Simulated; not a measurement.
# Co4Ta2Ga2, HSE06: a self-consistent calculation at fixed positions

Program: an electronic-structure code (development build), plane waves with its own PAW datasets. The cell is strained, with displaced atoms. It was generated, and needn't be a real material.

## Input

Lengths are in Å, energies in eV and positions fractional. Keys for the starting density, mixing and convergence are left out.

```yaml
crystal:
  lattice:
    - [-2.980635, 5.779067, 2.948343]
    - [2.907509, -0.02662, 2.928456]
    - [2.902363, 2.861135, -0.021475]
  atoms:
    - { symbol: Co, position: [0.123607, 0.363354, 0.234002] }
    - { symbol: Co, position: [0.615529, 0.873925, 0.241096] }
    - { symbol: Co, position: [0.375583, 0.13354, 0.751926] }
    - { symbol: Co, position: [0.86337, 0.593598, 0.761203] }
    - { symbol: Ta, position: [0.258477, 0.74622, 0.490939] }
    - { symbol: Ta, position: [0.731098, 0.263809, 0.51428] }
    - { symbol: Ga, position: [0.006884, 0.036426, 0.962322] }
    - { symbol: Ga, position: [0.489088, 0.498096, 0.013157] }
kpoints:
  mp_grid: { grid: [2, 3, 3], shift: [0, 0, 0] }
magnetization:
  spin_polarized: false
scf:
  occupations: { method: fermi_dirac, width: 0.0266 }
hamiltonian:
  pseudopotentials: { kind: paw }
  xc: hse06
basis:
  ecutwfc: 420
```

## Result

The hybrid ran on the mesh above. Its free energy and density were then corrected to a 3×5×5 mesh, by adding the change that a PBE run showed between the two meshes.

- Free energy: -47928.3748 eV per cell, -5991.0468 eV per atom (its zero depends on the PAW datasets)
- Valence electrons: 120
- k-points at the start of the run: 10
- Spin: not polarised

Electrons near each atom are the smooth valence density's integral over a sphere (radii in Å: Co 1.39, Ta 1.40, Ga 1.40). The spheres may overlap, only waves up to 11 Å⁻¹ are summed, and the values aren't ionic charges.

| Atom | Electrons |
|---|---|
| Co 1 | 17.26 |
| Co 2 | 17.41 |
| Co 3 | 17.49 |
| Co 4 | 17.21 |
| Ta 5 | 11.48 |
| Ta 6 | 11.46 |
| Ga 7 | 12.53 |
| Ga 8 | 12.73 |

Long-wave Fourier components of the smooth valence density, as the integral over the cell of the density times exp(-iG·r), in electrons:

| h k l | d, Å | Re | Im |
|---|---|---|---|
| 1 0 0 | 6.782 | -3.34 | -1.15 |
| 0 1 0 | 3.540 | -2.73 | -5.55 |
| 0 1 1 | 3.498 | 3.00 | -2.31 |
| 1 0 1 | 3.480 | -0.24 | 1.90 |
| 2 0 0 | 3.391 | 4.63 | -0.52 |
| 1 -1 0 | 3.376 | 3.69 | 1.46 |
| 0 0 1 | 3.367 | 7.52 | 1.78 |
| 1 1 1 | 3.335 | 2.27 | -0.15 |
| 1 1 0 | 2.944 | -19.3 | -6.23 |
| 1 -1 -1 | 2.923 | -19.7 | 3.83 |
| 2 0 1 | 2.882 | -19.6 | -1.93 |
| 1 0 -1 | 2.699 | 3.40 | -3.19 |
| 2 -1 0 | 2.681 | 3.16 | -1.80 |
| 2 1 1 | 2.658 | 3.01 | 2.04 |

This state isn't known to be the ground state. Spin polarisation was switched off, and a magnetic state may lie much lower.
